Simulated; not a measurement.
# Bi2Ag2K4, r2SCAN: a self-consistent calculation at fixed positions

Program: an electronic-structure code (development build), plane waves with its own PAW datasets. The cell is disordered. It was generated, and needn't be a real material.

## Input

Lengths are in Å, energies in eV and positions fractional. Keys for the starting density, mixing and convergence are left out.

```yaml
crystal:
  lattice:
    - [6.60317, 1.388791, -0.935036]
    - [-0.447452, 7.077579, -0.197095]
    - [-0.981039, 0.211346, 6.920474]
  atoms:
    - { symbol: Bi, position: [0.597322, 0.232436, 0.852554] }
    - { symbol: Bi, position: [0.796904, 0.86909, 0.446589] }
    - { symbol: Ag, position: [0.373955, 0.105852, 0.459815] }
    - { symbol: Ag, position: [0.358442, 0.417426, 0.16235] }
    - { symbol: K, position: [0.796716, 0.628015, 0.025806] }
    - { symbol: K, position: [0.331038, 0.655622, 0.579392] }
    - { symbol: K, position: [0.005933, 0.303446, 0.675925] }
    - { symbol: K, position: [0.242743, 0.88734, 0.036273] }
kpoints:
  mp_grid: { grid: [3, 3, 3], shift: [0.0, 0.0, 0.5] }
magnetization:
  spin_polarized: false
scf:
  occupations: { method: fermi_dirac }
  lower_state_search: "off"
hamiltonian:
  pseudopotentials: { kind: paw }
  xc: r2scan
basis:
  ecutwfc: 500
```

## Result

- Free energy: -46200.0093 eV per cell, -5775.0012 eV per atom (its zero depends on the PAW datasets)
- Energy extrapolated to zero smearing: -46199.9525 eV per cell
- Valence electrons: 104
- k-points at the start of the run: 14
- Spin: not polarised

Electrons near each atom are the smooth valence density's integral over a sphere (radii in Å: Bi 1.40, Ag 1.40, K 1.40). The spheres may overlap, only waves up to 11 Å⁻¹ are summed, and the values aren't ionic charges.

| Atom | Electrons |
|---|---|
| Bi 1 | 12.81 |
| Bi 2 | 12.79 |
| Ag 3 | 17.93 |
| Ag 4 | 17.93 |
| K 5 | 7.83 |
| K 6 | 7.84 |
| K 7 | 7.83 |
| K 8 | 7.81 |

Long-wave Fourier components of the smooth valence density, as the integral over the cell of the density times exp(-iG·r), in electrons:

| h k l | d, Å | Re | Im |
|---|---|---|---|
| 0 1 0 | 7.009 | 2.66 | -13.3 |
| 0 0 1 | 6.732 | -7.49 | -5.50 |
| 1 0 0 | 6.488 | -23.5 | -13.0 |
| 1 0 -1 | 5.468 | 11.7 | -3.77 |
| 1 1 0 | 5.177 | -11.0 | 20.7 |
| 0 1 1 | 4.988 | -14.0 | 0.39 |
| 0 1 -1 | 4.732 | -28.7 | -5.26 |
| 1 1 -1 | 4.507 | 7.00 | -7.19 |
| 1 -1 0 | 4.432 | 9.85 | -12.0 |
| 1 0 1 | 4.145 | -12.7 | 9.95 |
| 1 -1 -1 | 4.139 | -0.33 | 13.5 |
| 1 1 1 | 3.793 | 28.1 | 9.54 |
| 0 2 0 | 3.504 | -4.96 | 3.80 |
| 1 0 -2 | 3.385 | 16.6 | 4.23 |

This state isn't known to be the ground state.
